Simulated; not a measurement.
# Dy4Co8, PBE: a self-consistent calculation at fixed positions

Program: an electronic-structure code (development build), plane waves with its own PAW datasets. The cell matches entry 1540854 of the Crystallography Open Database, at 1.006 times its volume per atom.

## Input

Lengths are in Å, energies in eV and positions fractional. Keys for the starting density, mixing and convergence are left out.

```yaml
crystal:
  lattice:
    - [3.60201046, 7.20402093, 3.60201046]
    - [3.60201046, 0.0, 3.60201046]
    - [-3.60201046, 0.0, 3.60201046]
  atoms:
    - { symbol: Dy, position: [0.0, 0.0, 0.0], spin: 5.0 }
    - { symbol: Dy, position: [0.5, 0.0, 0.5], spin: 5.0 }
    - { symbol: Dy, position: [0.25, 0.25, 0.0], spin: 5.0 }
    - { symbol: Dy, position: [0.75, 0.25, 0.5], spin: 5.0 }
    - { symbol: Co, position: [0.125, 0.625, 0.5], spin: 3.0 }
    - { symbol: Co, position: [0.625, 0.625, 0.0], spin: 3.0 }
    - { symbol: Co, position: [0.375, 0.625, 0.75], spin: 3.0 }
    - { symbol: Co, position: [0.875, 0.625, 0.25], spin: 3.0 }
    - { symbol: Co, position: [0.375, 0.625, 0.25], spin: 3.0 }
    - { symbol: Co, position: [0.875, 0.625, 0.75], spin: 3.0 }
    - { symbol: Co, position: [0.125, 0.125, 0.5], spin: 3.0 }
    - { symbol: Co, position: [0.625, 0.125, 0.0], spin: 3.0 }
kpoints:
  mp_grid: { grid: [3, 4, 4], shift: [0.5, 0.0, 0.0] }
magnetization:
  spin_polarized: true
scf:
  occupations: { method: fermi_dirac, width: 0.0169 }
hamiltonian:
  pseudopotentials: { kind: paw }
  xc: pbe
basis:
  ecutwfc: 420
```

## Result

- Free energy: -83432.4219 eV per cell, -6952.7018 eV per atom (its zero depends on the PAW datasets)
- Energy extrapolated to zero smearing: -83432.4089 eV per cell
- Valence electrons: 216
- k-points at the start of the run: 26 (the crystal's symmetry wasn't imposed)
- Spin: collinear

Electrons near each atom are the smooth valence density's integral over a sphere (radii in Å: Dy 1.40, Co 1.39). The spheres may overlap, only waves up to 11 Å⁻¹ are summed, and the values aren't ionic charges. The spin moments are the program's own, from other spheres that don't overlap.

| Atom | Electrons | Spin moment, μB |
|---|---|---|
| Dy 1 | 17.98 | 4.58 |
| Dy 2 | 17.98 | 4.58 |
| Dy 3 | 17.98 | 4.58 |
| Dy 4 | 17.98 | 4.58 |
| Co 5 | 16.72 | 1.27 |
| Co 6 | 16.72 | 1.29 |
| Co 7 | 16.72 | 1.28 |
| Co 8 | 16.72 | 1.29 |
| Co 9 | 16.72 | 1.29 |
| Co 10 | 16.72 | 1.28 |
| Co 11 | 16.72 | 1.29 |
| Co 12 | 16.72 | 1.27 |

Long-wave Fourier components of the smooth valence density, as its integral over the cell times exp(-iG·r), in electrons:

| h k l | d, Å | Re | Im |
|---|---|---|---|
| 0 1 0 | 4.159 | -10.2 | 10.2 |
| 1 0 1 | 4.159 | -10.2 | 10.2 |
| 1 0 -1 | 4.159 | -10.2 | 10.2 |
| 2 1 0 | 4.159 | -10.2 | -10.2 |
| 1 -1 1 | 2.547 | 44.0 | 0.00 |
| 1 -1 -1 | 2.547 | 44.0 | 0.00 |
| 3 1 1 | 2.547 | 44.0 | 0.00 |
| 3 1 -1 | 2.547 | 44.0 | 0.00 |
| 0 0 2 | 2.547 | 44.0 | 0.00 |
| 2 2 0 | 2.547 | 44.0 | 0.00 |
| 2 -1 0 | 2.172 | 47.8 | -47.8 |
| 3 0 1 | 2.172 | 47.8 | 47.8 |
| 3 0 -1 | 2.172 | 47.8 | 47.8 |
| 4 1 0 | 2.172 | 47.8 | -47.8 |

This state isn't known to be the ground state. An open f shell has many self-consistent states, and a run often ends in a higher one.
